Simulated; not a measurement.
# Al4Au4, PBE: a self-consistent calculation at fixed positions

Program: an electronic-structure code (development build), plane waves with its own PAW datasets. The cell is a crystal's, with a point defect. It was generated, and needn't be a real material.

## Input

Lengths are in Å, energies in eV and positions fractional. Keys for the starting density, mixing and convergence are left out.

```yaml
crystal:
  lattice:
    - [6.339801, -0.036197, 0.079631]
    - [-0.018826, 3.209672, -0.015343]
    - [-0.264644, -0.027154, 6.311578]
  atoms:
    - { symbol: Al, position: [0.310994, 0.225212, 0.939565] }
    - { symbol: Al, position: [0.67262, 0.741799, 0.063385] }
    - { symbol: Au, position: [0.436268, 0.28137, 0.313725] }
    - { symbol: Au, position: [0.542056, 0.851384, 0.689432] }
    - { symbol: Al, position: [0.96915, 0.247705, 0.189321] }
    - { symbol: Au, position: [0.001802, 0.789138, 0.840086] }
    - { symbol: Al, position: [0.795327, 0.265068, 0.562218] }
    - { symbol: Au, position: [0.185908, 0.741871, 0.459529] }
kpoints:
  mp_grid: { grid: [3, 6, 3], shift: [0.5, 0.0, 0.5] }
magnetization:
  spin_polarized: false
scf:
  occupations: { method: fermi_dirac }
  lower_state_search: "off"
hamiltonian:
  pseudopotentials: { kind: paw }
  xc: pbe
basis:
  ecutwfc: 420
```

## Result

- Free energy: -54746.8000 eV per cell, -6843.3500 eV per atom (its zero depends on the PAW datasets)
- Energy extrapolated to zero smearing: -54746.7579 eV per cell
- Valence electrons: 88
- k-points at the start of the run: 28
- Spin: not polarised

Electrons near each atom are the smooth valence density's integral over a sphere (radii in Å: Al 1.40, Au 1.40). The spheres may overlap, only waves up to 11 Å⁻¹ are summed, and the values aren't ionic charges.

| Atom | Electrons |
|---|---|
| Al 1 | 2.40 |
| Al 2 | 2.35 |
| Au 3 | 18.26 |
| Au 4 | 18.24 |
| Al 5 | 2.31 |
| Au 6 | 18.13 |
| Al 7 | 2.50 |
| Au 8 | 18.24 |

Long-wave Fourier components of the smooth valence density, as its integral over the cell times exp(-iG·r), in electrons:

| h k l | d, Å | Re | Im |
|---|---|---|---|
| 1 0 0 | 6.337 | -7.46 | -15.6 |
| 0 0 1 | 6.314 | -17.4 | 8.91 |
| 1 0 -1 | 4.540 | 24.0 | 3.54 |
| 1 0 1 | 4.409 | 0.48 | 22.2 |
| 0 1 0 | 3.209 | 7.40 | 20.9 |
| 2 0 0 | 3.169 | 22.1 | -6.08 |
| 0 0 2 | 3.157 | -11.0 | 16.5 |
| 1 -1 0 | 2.877 | -5.51 | -13.2 |
| 0 1 -1 | 2.872 | 25.3 | -14.6 |
| 2 0 -1 | 2.866 | -3.88 | -6.18 |
| 1 0 -2 | 2.860 | 2.65 | -19.9 |
| 0 1 1 | 2.850 | -24.1 | 6.86 |
| 1 1 0 | 2.849 | 1.61 | 19.1 |
| 2 0 1 | 2.799 | 17.3 | 18.9 |

This state isn't known to be the ground state.
